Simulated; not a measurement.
# LaBAl2Co2, PBE: a self-consistent calculation at fixed positions

Program: an electronic-structure code (development build), plane waves with its own PAW datasets. The cell is a known structure type with other elements put in, then strained and with its atoms displaced. It was generated, and needn't be a real material.

## Input

Lengths are in Å, energies in eV and positions fractional. Keys for the starting density, mixing and convergence are left out.

```yaml
crystal:
  lattice:
    - [3.933391, -0.113918, -0.019956]
    - [-0.113918, 3.920966, -0.088699]
    - [-0.026832, -0.119262, 5.51314]
  atoms:
    - { symbol: La, position: [0.001285, 0.004786, 0.498732] }
    - { symbol: B, position: [0.999148, 0.006796, 0.999265] }
    - { symbol: Al, position: [0.506901, 0.494426, 0.254491] }
    - { symbol: Al, position: [0.502723, 0.492754, 0.746803] }
    - { symbol: Co, position: [5.1e-05, 0.503571, 0.997976] }
    - { symbol: Co, position: [0.506555, 0.00489, 0.005203] }
kpoints:
  mp_grid: { grid: [5, 5, 3], shift: [0.5, 0.5, 0.5] }
magnetization:
  spin_polarized: false
scf:
  occupations: { method: cold, width: 0.0136 }
  lower_state_search: "off"
hamiltonian:
  pseudopotentials: { kind: paw }
  xc: pbe
basis:
  ecutwfc: 420
```

## Result

- Free energy: -17735.6014 eV per cell, -2955.9336 eV per atom (its zero depends on the PAW datasets)
- Energy extrapolated to zero smearing: -17735.6013 eV per cell
- Valence electrons: 54
- k-points at the start of the run: 38
- Spin: not polarised

Electrons near each atom are the smooth valence density's integral over a sphere (radii in Å: La 1.40, B 1.15, Al 1.40, Co 1.39). The spheres may overlap, only waves up to 11 Å⁻¹ are summed, and the values aren't ionic charges.

| Atom | Electrons |
|---|---|
| La 1 | 8.37 |
| B 2 | 3.13 |
| Al 3 | 2.51 |
| Al 4 | 2.48 |
| Co 5 | 17.33 |
| Co 6 | 17.33 |

Long-wave Fourier components of the smooth valence density, as its integral over the cell times exp(-iG·r), in electrons:

| h k l | d, Å | Re | Im |
|---|---|---|---|
| 0 0 1 | 5.509 | 25.3 | -0.36 |
| 1 0 0 | 3.928 | 5.47 | 0.62 |
| 0 1 0 | 3.913 | 5.44 | -0.48 |
| 0 1 -1 | 3.260 | -3.01 | 0.60 |
| 1 0 -1 | 3.216 | -2.98 | 0.01 |
| 1 0 1 | 3.180 | -2.83 | 1.16 |
| 0 1 1 | 3.125 | -2.82 | -0.67 |
| 1 -1 0 | 2.857 | -18.9 | -0.08 |
| 0 0 2 | 2.754 | 27.8 | -0.41 |
| 1 1 0 | 2.695 | -18.8 | 0.98 |
| 1 -1 1 | 2.561 | -24.9 | 0.07 |
| 1 -1 -1 | 2.512 | -24.5 | -0.35 |
| 1 1 -1 | 2.459 | -24.1 | 0.93 |
| 1 1 1 | 2.384 | -23.4 | 1.30 |

This state isn't known to be the ground state.
